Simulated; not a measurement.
# K2S8Ce2Si2B, BLYP: a self-consistent calculation at fixed positions

Program: an electronic-structure code (development build), plane waves with its own PAW datasets. The cell is a crystal's, with a point defect. It was generated, and needn't be a real material.

## Input

Lengths are in Å, energies in eV and positions fractional. Keys for the starting density, mixing and convergence are left out.

```yaml
crystal:
  lattice:
    - [6.595015, -0.004246, -0.045771]
    - [-0.004292, 6.544709, -0.086177]
    - [-2.702026, -0.106493, 8.480397]
  atoms:
    - { symbol: K, position: [0.72284, 0.247152, 0.925494] }
    - { symbol: K, position: [0.28079, 0.750838, 0.071306] }
    - { symbol: S, position: [0.985836, 0.005179, 0.252457] }
    - { symbol: S, position: [0.003979, 0.507729, 0.719882] }
    - { symbol: S, position: [0.014037, 0.010754, 0.732538] }
    - { symbol: S, position: [0.001296, 0.508264, 0.285718] }
    - { symbol: Ce, position: [0.780154, 0.257962, 0.453876] }
    - { symbol: Ce, position: [0.225784, 0.748947, 0.561427] }
    - { symbol: Si, position: [0.193633, 0.266954, 0.310809] }
    - { symbol: Si, position: [0.790822, 0.752818, 0.69057] }
    - { symbol: S, position: [0.411885, 0.256149, 0.148678] }
    - { symbol: S, position: [0.590928, 0.758058, 0.846949] }
    - { symbol: S, position: [0.385441, 0.244232, 0.57251] }
    - { symbol: S, position: [0.60716, 0.757323, 0.429243] }
    - { symbol: B, position: [0.14862, 0.245507, 0.819791] }
kpoints:
  mp_grid: { grid: [3, 3, 2], shift: [0.5, 0.5, 0.5] }
magnetization:
  spin_polarized: false
scf:
  occupations: { method: gaussian, width: 0.0516 }
  lower_state_search: "off"
hamiltonian:
  pseudopotentials: { kind: paw }
  xc: blyp
basis:
  ecutwfc: 420
```

## Result

- Free energy: -24978.2637 eV per cell, -1665.2176 eV per atom (its zero depends on the PAW datasets)
- Energy extrapolated to zero smearing: -24978.2377 eV per cell
- Valence electrons: 101
- k-points at the start of the run: 9
- Spin: not polarised

Electrons near each atom are the smooth valence density's integral over a sphere (radii in Å: K 1.40, S 1.32, Ce 1.40, Si 1.40, B 1.15). The spheres may overlap, only waves up to 11 Å⁻¹ are summed, and the values aren't ionic charges.

| Atom | Electrons |
|---|---|
| K 1 | 7.82 |
| K 2 | 7.81 |
| S 3 | 5.42 |
| S 4 | 5.66 |
| S 5 | 5.73 |
| S 6 | 5.59 |
| Ce 7 | 9.26 |
| Ce 8 | 9.27 |
| Si 9 | 3.96 |
| Si 10 | 3.90 |
| S 11 | 5.27 |
| S 12 | 5.38 |
| S 13 | 5.32 |
| S 14 | 5.32 |
| B 15 | 2.71 |

Long-wave Fourier components of the smooth valence density, as its integral over the cell times exp(-iG·r), in electrons:

| h k l | d, Å | Re | Im |
|---|---|---|---|
| 0 0 1 | 8.459 | -12.6 | 3.58 |
| 0 1 0 | 6.543 | -0.05 | -2.53 |
| 1 0 0 | 6.270 | 7.26 | -2.25 |
| 1 0 -1 | 6.007 | -1.75 | -1.95 |
| 0 1 -1 | 5.242 | 7.00 | -1.55 |
| 0 1 1 | 5.112 | -3.42 | -0.21 |
| 1 -1 0 | 4.548 | -12.4 | 2.24 |
| 1 1 0 | 4.506 | 11.4 | -1.51 |
| 1 1 -1 | 4.446 | 0.51 | 1.55 |
| 1 0 1 | 4.423 | -8.72 | 0.04 |
| 1 -1 -1 | 4.404 | 1.05 | -0.32 |
| 0 0 2 | 4.230 | 1.70 | 0.02 |
| 1 0 -2 | 4.155 | 5.05 | 0.92 |
| 1 -1 1 | 3.699 | -0.47 | 1.15 |

This state isn't known to be the ground state.
